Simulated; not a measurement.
# SrO7GeTeIRb3, PBE: a self-consistent calculation at fixed positions

Program: an electronic-structure code (development build), plane waves with its own PAW datasets. The cell is a stack of two films. It was generated, and needn't be a real material.

## Input

Lengths are in Å, energies in eV and positions fractional. Keys for the starting density, mixing and convergence are left out.

```yaml
crystal:
  lattice:
    - [5.138211, -0.101878, 0.033136]
    - [-0.105141, 5.088369, 0.015443]
    - [0.068138, 0.030769, 10.726646]
  atoms:
    - { symbol: Sr, position: [0.896152, 0.556433, 0.186605] }
    - { symbol: O, position: [0.740228, 0.88524, 0.345599] }
    - { symbol: O, position: [0.298048, 0.898738, 0.190648] }
    - { symbol: O, position: [0.722323, 0.89543, 0.046066] }
    - { symbol: O, position: [0.553516, 0.271329, 0.173219] }
    - { symbol: O, position: [0.114258, 0.258314, 0.047491] }
    - { symbol: O, position: [0.116004, 0.28265, 0.343732] }
    - { symbol: Ge, position: [0.423896, 0.071936, 0.071422] }
    - { symbol: Te, position: [0.443386, 0.126742, 0.315818] }
    - { symbol: O, position: [0.764714, 0.191203, 0.547189] }
    - { symbol: I, position: [0.260004, 0.689755, 0.81597] }
    - { symbol: Rb, position: [0.256631, 0.206213, 0.553074] }
    - { symbol: Rb, position: [0.77376, 0.192102, 0.821748] }
    - { symbol: Rb, position: [0.780649, 0.708365, 0.536733] }
kpoints:
  mp_grid: { grid: [4, 4, 2], shift: [0.0, 0.0, 0.0] }
magnetization:
  spin_polarized: false
scf:
  occupations: { method: fermi_dirac, width: 0.1375 }
  lower_state_search: "off"
hamiltonian:
  pseudopotentials: { kind: paw }
  xc: pbe
basis:
  ecutwfc: 420
```

## Result

- Free energy: -36100.2680 eV per cell, -2578.5906 eV per atom (its zero depends on the PAW datasets)
- Energy extrapolated to zero smearing: -36100.0049 eV per cell
- Valence electrons: 126
- k-points at the start of the run: 20
- Spin: not polarised

Electrons near each atom are the smooth valence density's integral over a sphere (radii in Å: Sr 1.40, O 0.95, Ge 1.40, Te 1.40, I 1.40, Rb 1.40). The spheres may overlap, only waves up to 11 Å⁻¹ are summed, and the values aren't ionic charges.

| Atom | Electrons |
|---|---|
| Sr 1 | 8.15 |
| O 2 | 5.62 |
| O 3 | 5.95 |
| O 4 | 5.58 |
| O 5 | 6.14 |
| O 6 | 5.53 |
| O 7 | 5.67 |
| Ge 8 | 15.39 |
| Te 9 | 15.18 |
| O 10 | 5.46 |
| I 11 | 15.12 |
| Rb 12 | 7.65 |
| Rb 13 | 7.49 |
| Rb 14 | 7.63 |

Long-wave Fourier components of the smooth valence density, as its integral over the cell times exp(-iG·r), in electrons:

| h k l | d, Å | Re | Im |
|---|---|---|---|
| 0 0 1 | 10.726 | 7.75 | -23.3 |
| 0 0 2 | 5.363 | -6.33 | -3.90 |
| 1 0 0 | 5.135 | -14.7 | -7.05 |
| 0 1 0 | 5.085 | 22.8 | -16.2 |
| 1 0 1 | 4.655 | -3.52 | 2.15 |
| 1 0 -1 | 4.608 | -7.92 | -22.1 |
| 0 1 1 | 4.606 | -12.0 | -10.2 |
| 0 1 -1 | 4.584 | 19.7 | 20.0 |
| 1 0 2 | 3.733 | 9.27 | 12.7 |
| 0 1 2 | 3.702 | 1.45 | -10.0 |
| 1 -1 0 | 3.689 | -17.6 | -7.91 |
| 1 0 -2 | 3.685 | -1.65 | 7.61 |
| 0 1 -2 | 3.679 | 13.5 | -4.63 |
| 0 0 3 | 3.575 | -12.1 | -5.05 |

This state isn't known to be the ground state.
